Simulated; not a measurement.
# P2Yb, PBE +U: a self-consistent calculation at fixed positions

Program: an electronic-structure code (development build), plane waves with its own PAW datasets. The cell is a known structure type with other elements put in, then strained and with its atoms displaced. It was generated, and needn't be a real material.

## Input

Lengths are in Å, energies in eV and positions fractional. Keys for the starting density, mixing and convergence are left out.

```yaml
crystal:
  lattice:
    - [1.856797, 3.290408, -0.128019]
    - [-1.916545, 3.324905, -0.129296]
    - [0.001374, -0.15989, 4.093683]
  atoms:
    - { symbol: P, position: [0.346216, 0.412256, 0.488728] }
    - { symbol: P, position: [0.652784, 0.684996, 0.514845] }
    - { symbol: Yb, position: [0.96361, 0.909064, 0.926811] }
kpoints:
  mp_grid: { grid: [6, 5, 5], shift: [0.5, 0.0, 0.0] }
magnetization:
  spin_polarized: true
scf:
  occupations: { method: fermi_dirac }
hamiltonian:
  pseudopotentials: { kind: paw }
  xc: pbe
  hubbard:
    projectors: all-electron-ortho-atomic
    sites: [{ species: Yb, l: f, u_eff: 4.58 }]
basis:
  ecutwfc: 420
```

## Result

- Free energy: -15305.5007 eV per cell, -5101.8336 eV per atom (its zero depends on the PAW datasets)
- Energy extrapolated to zero smearing: -15305.4816 eV per cell
- Valence electrons: 34
- k-points at the start of the run: 75
- Spin: collinear, with every site's spin moment under 0.01 μB

Electrons near each atom are the smooth valence density's integral over a sphere (radii in Å: P 1.39, Yb 1.40). The spheres may overlap, only waves up to 11 Å⁻¹ are summed, and the values aren't ionic charges.

| Atom | Electrons |
|---|---|
| P 1 | 5.38 |
| P 2 | 5.40 |
| Yb 3 | 22.49 |

Eigenvalues of the Hubbard occupation matrices (spin up; spin down):

- Yb 3 4f: 0.97 0.98 0.98 0.99 0.99 0.99 0.99; 0.97 0.98 0.98 0.99 0.99 0.99 0.99

Long-wave Fourier components of the smooth valence density, as its integral over the cell times exp(-iG·r), in electrons:

| h k l | d, Å | Re | Im |
|---|---|---|---|
| 0 0 1 | 4.084 | 11.4 | 8.66 |
| 0 1 0 | 3.301 | 11.9 | 10.4 |
| 1 1 0 | 3.300 | 11.1 | 12.9 |
| 1 0 0 | 3.250 | 14.4 | 3.91 |
| 1 1 -1 | 2.670 | 14.8 | 5.01 |
| 0 1 -1 | 2.617 | 16.9 | 1.13 |
| 1 0 -1 | 2.592 | 16.2 | -3.44 |
| 0 1 1 | 2.520 | 8.75 | 12.2 |
| 1 0 1 | 2.497 | 12.3 | 9.25 |
| 1 1 1 | 2.474 | 4.94 | 13.5 |
| 0 0 2 | 2.042 | 7.99 | 9.56 |
| 1 2 0 | 1.916 | 2.57 | 10.9 |
| 1 -1 0 | 1.886 | 11.0 | -3.60 |
| 2 1 0 | 1.885 | 6.12 | 9.43 |

This state isn't known to be the ground state.
